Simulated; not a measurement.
# Li2Br4Rb2, a composed functional: a self-consistent calculation at fixed positions

Program: an electronic-structure code (development build), plane waves with its own PAW datasets. The cell is strained, with displaced atoms. It was generated, and needn't be a real material.

## Input

Lengths are in Å, energies in eV and positions fractional. Keys for the starting density, mixing and convergence are left out.

```yaml
crystal:
  lattice:
    - [-3.9e-05, 4.372927, 0.015486]
    - [7.624368, -2.186531, -0.028177]
    - [0.020688, -0.02716, -7.654675]
  atoms:
    - { symbol: Li, position: [0.12239, 0.186602, 0.227014] }
    - { symbol: Li, position: [0.914122, 0.76095, 0.746285] }
    - { symbol: Br, position: [0.953081, 0.990935, 0.029418] }
    - { symbol: Br, position: [0.979935, 0.012347, 0.465384] }
    - { symbol: Br, position: [0.327172, 0.652613, 0.732314] }
    - { symbol: Br, position: [0.756064, 0.401381, 0.284083] }
    - { symbol: Rb, position: [0.62265, 0.223732, 0.735443] }
    - { symbol: Rb, position: [0.308657, 0.687621, 0.252843] }
kpoints:
  mp_grid: { grid: [4, 3, 3], shift: [0.5, 0.5, 0.0] }
magnetization:
  spin_polarized: false
scf:
  occupations: { method: fermi_dirac }
  lower_state_search: "off"
hamiltonian:
  pseudopotentials: { kind: paw }
  xc: { exchange: { slater: 0.15, rpbe: 0.85 }, correlation: lda }
basis:
  ecutwfc: 420
```

## Result

- Free energy: -18251.4480 eV per cell, -2281.4310 eV per atom (its zero depends on the PAW datasets)
- Energy extrapolated to zero smearing: -18251.4480 eV per cell
- Valence electrons: 52
- k-points at the start of the run: 18
- Spin: not polarised

Electrons near each atom are the smooth valence density's integral over a sphere (radii in Å: Li 1.40, Br 1.40, Rb 1.40). The spheres may overlap, only waves up to 11 Å⁻¹ are summed, and the values aren't ionic charges.

| Atom | Electrons |
|---|---|
| Li 1 | 3.12 |
| Li 2 | 2.83 |
| Br 3 | 6.20 |
| Br 4 | 6.19 |
| Br 5 | 6.19 |
| Br 6 | 6.18 |
| Rb 7 | 7.45 |
| Rb 8 | 7.50 |

Long-wave Fourier components of the smooth valence density, as its integral over the cell times exp(-iG·r), in electrons:

| h k l | d, Å | Re | Im |
|---|---|---|---|
| 0 0 1 | 7.654 | -2.55 | -2.50 |
| 0 1 0 | 7.624 | 3.40 | 1.08 |
| 0 1 1 | 5.416 | 2.13 | 3.06 |
| 0 1 -1 | 5.387 | 0.71 | -0.95 |
| 1 0 0 | 4.203 | 4.14 | 0.65 |
| 1 -1 0 | 4.203 | -1.68 | 2.15 |
| 0 0 2 | 3.827 | -14.8 | -0.39 |
| 0 2 0 | 3.812 | -4.03 | -6.93 |
| 1 -1 -1 | 3.697 | -1.39 | 2.88 |
| 1 0 -1 | 3.693 | 3.69 | 4.87 |
| 1 0 1 | 3.676 | -2.50 | -5.37 |
| 1 -1 1 | 3.672 | 4.17 | -1.28 |
| 0 1 2 | 3.428 | 12.0 | -2.07 |
| 0 2 1 | 3.420 | 3.45 | -4.97 |

This state isn't known to be the ground state.
